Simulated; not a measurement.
# Ge2CaMn2, r2SCAN0: a self-consistent calculation at fixed positions

Program: an electronic-structure code (development build), plane waves with its own PAW datasets. The cell is a known structure type with other elements put in, at an estimated volume. It was generated, and needn't be a real material.

## Input

Lengths are in Å, energies in eV and positions fractional. Keys for the starting density, mixing and convergence are left out.

```yaml
crystal:
  lattice:
    - [0.0, 4.145396, 0.0]
    - [4.145396, 0.0, 0.0]
    - [2.072698, 2.072698, -5.341751]
  atoms:
    - { symbol: Ge, position: [0.386, 0.386, 0.228] }
    - { symbol: Ge, position: [0.614, 0.614, 0.772] }
    - { symbol: Ca, position: [0.0, 0.0, 0.0] }
    - { symbol: Mn, position: [0.75, 0.25, 0.5], spin: -4.5 }
    - { symbol: Mn, position: [0.25, 0.75, 0.5], spin: 4.5 }
kpoints:
  mp_grid: { grid: [5, 5, 4], shift: [0, 0, 0] }
magnetization:
  spin_polarized: true
scf:
  occupations: { method: fermi_dirac }
hamiltonian:
  pseudopotentials: { kind: paw }
  xc: r2scan0
basis:
  ecutwfc: 500
```

## Result

- Free energy: -18233.1724 eV per cell, -3646.6345 eV per atom (its zero depends on the PAW datasets)
- Energy extrapolated to zero smearing: -18233.1689 eV per cell
- Valence electrons: 68
- k-points at the start of the run: 33
- Spin: collinear
- Total spin moment of the cell: about 0.0 μB

Electrons near each atom are the smooth valence density's integral over a sphere (radii in Å: Ge 1.40, Ca 1.40, Mn 1.40). The spheres may overlap, only waves up to 11 Å⁻¹ are summed, and the values aren't ionic charges. The spin moments are the program's own, from other spheres that don't overlap.

| Atom | Electrons | Spin moment, μB |
|---|---|---|
| Ge 1 | 13.35 | 0.00 |
| Ge 2 | 13.35 | 0.00 |
| Ca 3 | 8.46 | 0.00 |
| Mn 4 | 14.38 | -4.11 |
| Mn 5 | 14.38 | 4.11 |

Long-wave Fourier components of the smooth valence density, as its integral over the cell times exp(-iG·r), in electrons:

| h k l | d, Å | Re | Im |
|---|---|---|---|
| 0 0 1 | 5.342 | -14.9 | 0.00 |
| 0 1 0 | 3.865 | -9.98 | 0.00 |
| 0 1 1 | 3.865 | -9.98 | 0.00 |
| 1 0 0 | 3.865 | -9.98 | 0.00 |
| 1 0 1 | 3.865 | -9.98 | 0.00 |
| 1 1 1 | 2.931 | 4.18 | 0.00 |
| 1 -1 0 | 2.931 | 4.18 | 0.00 |
| 0 1 2 | 2.701 | 15.2 | 0.00 |
| 0 1 -1 | 2.701 | 15.2 | 0.00 |
| 1 0 2 | 2.701 | 15.2 | 0.00 |
| 1 0 -1 | 2.701 | 15.2 | 0.00 |
| 0 0 2 | 2.671 | 6.56 | 0.00 |
| 1 1 0 | 2.570 | 25.9 | 0.00 |
| 1 1 2 | 2.570 | 25.9 | 0.00 |

This state isn't known to be the ground state.
